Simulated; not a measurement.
# Se2InK, PBE with spin-orbit coupling: a self-consistent calculation at fixed positions

Program: an electronic-structure code (development build), plane waves with its own PAW datasets. The cell is a known structure type with other elements put in, at an estimated volume. It was generated, and needn't be a real material.

## Input

Lengths are in Å, energies in eV and positions fractional. Keys for the starting density, mixing and convergence are left out.

```yaml
crystal:
  lattice:
    - [0.0, 3.999646, 0.0]
    - [3.464126, -1.999823, 0.0]
    - [-1.15305, 1.999823, -7.778118]
  atoms:
    - { symbol: Se, position: [0.77273, 0.72715, 0.18169] }
    - { symbol: Se, position: [0.22727, 0.27285, 0.81831] }
    - { symbol: In, position: [0.5, 0.0, 0.0] }
    - { symbol: K, position: [0.0, 0.5, 0.5] }
kpoints:
  mp_grid: { grid: [5, 5, 3], shift: [0.5, 0.5, 0.0] }
magnetization:
  noncollinear: true
  spin_orbit: true
scf:
  occupations: { method: cold, width: 0.08 }
hamiltonian:
  pseudopotentials: { kind: paw_fr }
  xc: pbe
basis:
  ecutwfc: 420
```

## Result

- Free energy: -18079.2300 eV per cell, -4519.8075 eV per atom (its zero depends on the PAW datasets)
- Energy extrapolated to zero smearing: -18079.2300 eV per cell
- Valence electrons: 54
- k-points at the start of the run: 38
- Spin: spinor wavefunctions, with every site's spin moment under 0.01 μB

Electrons near each atom are the smooth valence density's integral over a sphere (radii in Å: Se 1.40, In 1.40, K 1.40). The spheres may overlap, only waves up to 11 Å⁻¹ are summed, and the values aren't ionic charges.

| Atom | Electrons |
|---|---|
| Se 1 | 15.07 |
| Se 2 | 15.07 |
| In 3 | 11.46 |
| K 4 | 7.83 |

Long-wave Fourier components of the smooth valence density, as the integral over the cell of the density times exp(-iG·r), in electrons:

| h k l | d, Å | Re | Im |
|---|---|---|---|
| 0 0 1 | 7.778 | 16.3 | 0.00 |
| 0 0 2 | 3.889 | -1.43 | 0.00 |
| 0 1 0 | 3.427 | -0.67 | 0.00 |
| 1 0 0 | 3.426 | 0.65 | 0.00 |
| 1 -1 1 | 3.426 | 0.65 | 0.00 |
| 1 0 1 | 3.321 | 8.70 | 0.00 |
| 1 -1 0 | 3.321 | 8.70 | 0.00 |
| 0 1 -1 | 3.321 | -8.71 | 0.00 |
| 0 1 1 | 2.979 | 30.8 | 0.00 |
| 1 0 -1 | 2.978 | -30.8 | 0.00 |
| 1 -1 2 | 2.978 | -30.8 | 0.00 |
| 1 0 2 | 2.782 | 11.2 | 0.00 |
| 1 -1 -1 | 2.782 | 11.2 | 0.00 |
| 0 1 -2 | 2.781 | -11.2 | 0.00 |

This state isn't known to be the ground state.
